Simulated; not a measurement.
# Sb2Na6, a composed functional: a self-consistent calculation at fixed positions

Program: an electronic-structure code (development build), plane waves with its own PAW datasets. The cell is disordered. It was generated, and needn't be a real material.

## Input

Lengths are in Å, energies in eV and positions fractional. Keys for the starting density, mixing and convergence are left out.

```yaml
crystal:
  lattice:
    - [7.045458, 0.752127, 0.441768]
    - [0.035715, 6.179538, -0.181742]
    - [0.049578, 1.27636, 6.003701]
  atoms:
    - { symbol: Sb, position: [0.978234, 0.028459, 0.697373] }
    - { symbol: Sb, position: [0.244688, 0.527396, 0.993362] }
    - { symbol: Na, position: [0.386409, 0.836425, 0.287343] }
    - { symbol: Na, position: [0.605392, 0.464454, 0.662134] }
    - { symbol: Na, position: [0.467852, 0.968476, 0.756359] }
    - { symbol: Na, position: [0.802306, 0.654521, 0.052854] }
    - { symbol: Na, position: [0.059843, 0.525972, 0.5461] }
    - { symbol: Na, position: [0.763403, 0.123002, 0.256189] }
kpoints:
  mp_grid: { grid: [3, 3, 3], shift: [0.0, 0.0, 0.5] }
magnetization:
  spin_polarized: false
scf:
  occupations: { method: fermi_dirac, width: 0.0102 }
  lower_state_search: "off"
hamiltonian:
  pseudopotentials: { kind: paw }
  xc: { exchange: r2scan, correlation: pbesol }
basis:
  ecutwfc: 500
```

## Result

- Free energy: -21960.7587 eV per cell, -2745.0948 eV per atom (its zero depends on the PAW datasets)
- Energy extrapolated to zero smearing: -21960.7584 eV per cell
- Valence electrons: 84
- k-points at the start of the run: 14
- Spin: not polarised

Electrons near each atom are the smooth valence density's integral over a sphere (radii in Å: Sb 1.40, Na 1.40). The spheres may overlap, only waves up to 11 Å⁻¹ are summed, and the values aren't ionic charges.

| Atom | Electrons |
|---|---|
| Sb 1 | 13.00 |
| Sb 2 | 13.02 |
| Na 3 | 8.21 |
| Na 4 | 8.24 |
| Na 5 | 8.20 |
| Na 6 | 8.24 |
| Na 7 | 8.22 |
| Na 8 | 8.20 |

Long-wave Fourier components of the smooth valence density, as its integral over the cell times exp(-iG·r), in electrons:

| h k l | d, Å | Re | Im |
|---|---|---|---|
| 1 0 0 | 7.038 | 4.16 | -0.71 |
| 0 1 0 | 6.054 | -2.57 | 8.90 |
| 0 0 1 | 6.023 | 2.62 | 11.6 |
| 1 1 0 | 4.823 | 6.86 | 4.66 |
| 1 0 1 | 4.750 | -1.56 | 0.07 |
| 0 1 1 | 4.689 | -4.77 | 8.90 |
| 1 0 -1 | 4.420 | -6.05 | -8.99 |
| 1 -1 0 | 4.387 | -8.75 | 12.9 |
| 1 1 1 | 4.161 | -5.45 | 12.0 |
| 0 1 -1 | 3.946 | -12.5 | 5.52 |
| 1 -1 -1 | 3.687 | -1.98 | -9.21 |
| 2 0 0 | 3.519 | 1.46 | 5.67 |
| 1 1 -1 | 3.463 | -7.91 | 5.24 |
| 1 -1 1 | 3.421 | 11.0 | 17.2 |

This state isn't known to be the ground state.
